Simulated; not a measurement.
# AmP, LDA with spin-orbit coupling: a self-consistent calculation at fixed positions

Program: an electronic-structure code (development build), plane waves with its own PAW datasets. The cell matches entry 1008974 of the Crystallography Open Database, at 1.030 times its volume per atom.

## Input

Lengths are in Å, energies in eV and positions fractional. Keys for the starting density, mixing and convergence are left out.

```yaml
crystal:
  lattice:
    - [0.0, 2.883901, 2.883901]
    - [2.883901, 0.0, 2.883901]
    - [2.883901, 2.883901, 0.0]
  atoms:
    - { symbol: Am, position: [0.0, 0.0, 0.0] }
    - { symbol: P, position: [0.5, 0.5, 0.5] }
kpoints:
  mp_grid: { grid: [5, 5, 5], shift: [0.0, 0.0, 0.0] }
magnetization:
  noncollinear: true
  spin_orbit: true
scf:
  occupations: { method: fermi_dirac }
hamiltonian:
  pseudopotentials: { kind: paw_fr }
  xc: lda
basis:
  ecutwfc: 420
```

## Result

- Free energy: -16038.8379 eV per cell, -8019.4189 eV per atom (its zero depends on the PAW datasets)
- Energy extrapolated to zero smearing: -16038.8049 eV per cell
- Valence electrons: 22
- k-points at the start of the run: 10
- Spin: spinor wavefunctions, with every site's spin moment under 0.01 μB

Electrons near each atom are the smooth valence density's integral over a sphere (radii in Å: Am 1.40, P 1.39). The spheres may overlap, only waves up to 11 Å⁻¹ are summed, and the values aren't ionic charges.

| Atom | Electrons |
|---|---|
| Am 1 | 14.24 |
| P 2 | 4.57 |

Long-wave Fourier components of the smooth valence density, as the integral over the cell of the density times exp(-iG·r), in electrons:

| h k l | d, Å | Re | Im |
|---|---|---|---|
| 0 0 1 | 3.330 | 7.27 | 0.00 |
| 0 1 0 | 3.330 | 7.27 | 0.00 |
| 1 0 0 | 3.330 | 7.27 | 0.00 |
| 1 1 1 | 3.330 | 7.27 | 0.00 |
| 0 1 1 | 2.884 | 9.74 | 0.00 |
| 1 0 1 | 2.884 | 9.74 | 0.00 |
| 1 1 0 | 2.884 | 9.74 | 0.00 |
| 0 1 -1 | 2.039 | 5.11 | 0.00 |
| 1 0 -1 | 2.039 | 5.11 | 0.00 |
| 1 1 2 | 2.039 | 5.11 | 0.00 |
| 1 2 1 | 2.039 | 5.11 | 0.00 |
| 1 -1 0 | 2.039 | 5.11 | 0.00 |
| 2 1 1 | 2.039 | 5.11 | 0.00 |
| 0 1 2 | 1.739 | 3.36 | 0.00 |

A later search on this cell and these settings reached a state 609 meV per atom lower, so the state above isn't the ground state. An open f shell has many self-consistent states, and a run often ends in a higher one.
